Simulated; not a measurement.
# O8Si2Na4, a composed functional: a self-consistent calculation at fixed positions

Program: an electronic-structure code (development build), plane waves with its own PAW datasets. The cell is a known structure type with other elements put in, at an estimated volume, with no exact symmetry. It was generated, and needn't be a real material.

## Input

Lengths are in Å, energies in eV and positions fractional. Keys for the starting density, mixing and convergence are left out.

```yaml
crystal:
  lattice:
    - [-0.02015367, 4.65379752, 4.57195352]
    - [4.59335784, -0.02321027, 4.57501012]
    - [4.56495004, 4.62844632, 0.00519754]
  atoms:
    - { symbol: O, position: [0.260477, 0.261214, 0.265706] }
    - { symbol: O, position: [0.294252, 0.737553, 0.733596] }
    - { symbol: O, position: [0.261031, 0.255935, 0.717851] }
    - { symbol: O, position: [0.730414, 0.289608, 0.740372] }
    - { symbol: O, position: [0.708444, 0.260496, 0.264577] }
    - { symbol: O, position: [0.738146, 0.739727, 0.733731] }
    - { symbol: O, position: [0.264665, 0.716068, 0.261544] }
    - { symbol: O, position: [0.739013, 0.738277, 0.285431] }
    - { symbol: Si, position: [0.376328, 0.371802, 0.372012] }
    - { symbol: Si, position: [0.628955, 0.622754, 0.622685] }
    - { symbol: Na, position: [0.99634, 0.999017, 0.004789] }
    - { symbol: Na, position: [0.498479, 0.00795, 0.995914] }
    - { symbol: Na, position: [0.997982, 0.001284, 0.50108] }
    - { symbol: Na, position: [0.998904, 0.50279, 0.000587] }
kpoints:
  mp_grid: { grid: [4, 4, 4], shift: [0.0, 0.5, 0.5] }
magnetization:
  spin_polarized: false
scf:
  occupations: { method: gaussian, width: 0.0415 }
  lower_state_search: "off"
hamiltonian:
  pseudopotentials: { kind: paw }
  xc: { exchange: { slater: 0.52, b88: 0.48 }, correlation: pbe }
basis:
  ecutwfc: 420
```

## Result

- Free energy: -11574.7096 eV per cell, -826.7650 eV per atom (its zero depends on the PAW datasets)
- Energy extrapolated to zero smearing: -11574.6970 eV per cell
- Valence electrons: 92
- k-points at the start of the run: 32
- Spin: not polarised

Electrons near each atom are the smooth valence density's integral over a sphere (radii in Å: O 0.95, Si 1.40, Na 1.40). The spheres may overlap, only waves up to 11 Å⁻¹ are summed, and the values aren't ionic charges.

| Atom | Electrons |
|---|---|
| O 1 | 5.54 |
| O 2 | 5.51 |
| O 3 | 5.49 |
| O 4 | 5.52 |
| O 5 | 5.52 |
| O 6 | 5.51 |
| O 7 | 5.48 |
| O 8 | 5.52 |
| Si 9 | 4.80 |
| Si 10 | 4.97 |
| Na 11 | 8.37 |
| Na 12 | 8.38 |
| Na 13 | 8.36 |
| Na 14 | 8.35 |

Long-wave Fourier components of the smooth valence density, as its integral over the cell times exp(-iG·r), in electrons:

| h k l | d, Å | Re | Im |
|---|---|---|---|
| 0 1 0 | 5.337 | 7.67 | -0.31 |
| 1 0 0 | 5.332 | 6.68 | 0.33 |
| 1 1 1 | 5.302 | -6.99 | 0.33 |
| 0 0 1 | 5.293 | 7.10 | -0.06 |
| 1 0 1 | 4.652 | 0.01 | -0.66 |
| 0 1 1 | 4.589 | -0.01 | -0.38 |
| 1 1 0 | 4.571 | -0.17 | 0.38 |
| 1 -1 0 | 3.284 | 3.16 | -0.68 |
| 2 1 1 | 3.261 | -3.06 | -0.02 |
| 0 1 -1 | 3.260 | 2.75 | -0.35 |
| 1 1 2 | 3.250 | -2.94 | -0.24 |
| 1 2 1 | 3.241 | -2.78 | -0.32 |
| 1 0 -1 | 3.236 | 2.96 | 0.59 |
| 1 -1 1 | 2.806 | -15.2 | -0.72 |

This state isn't known to be the ground state.
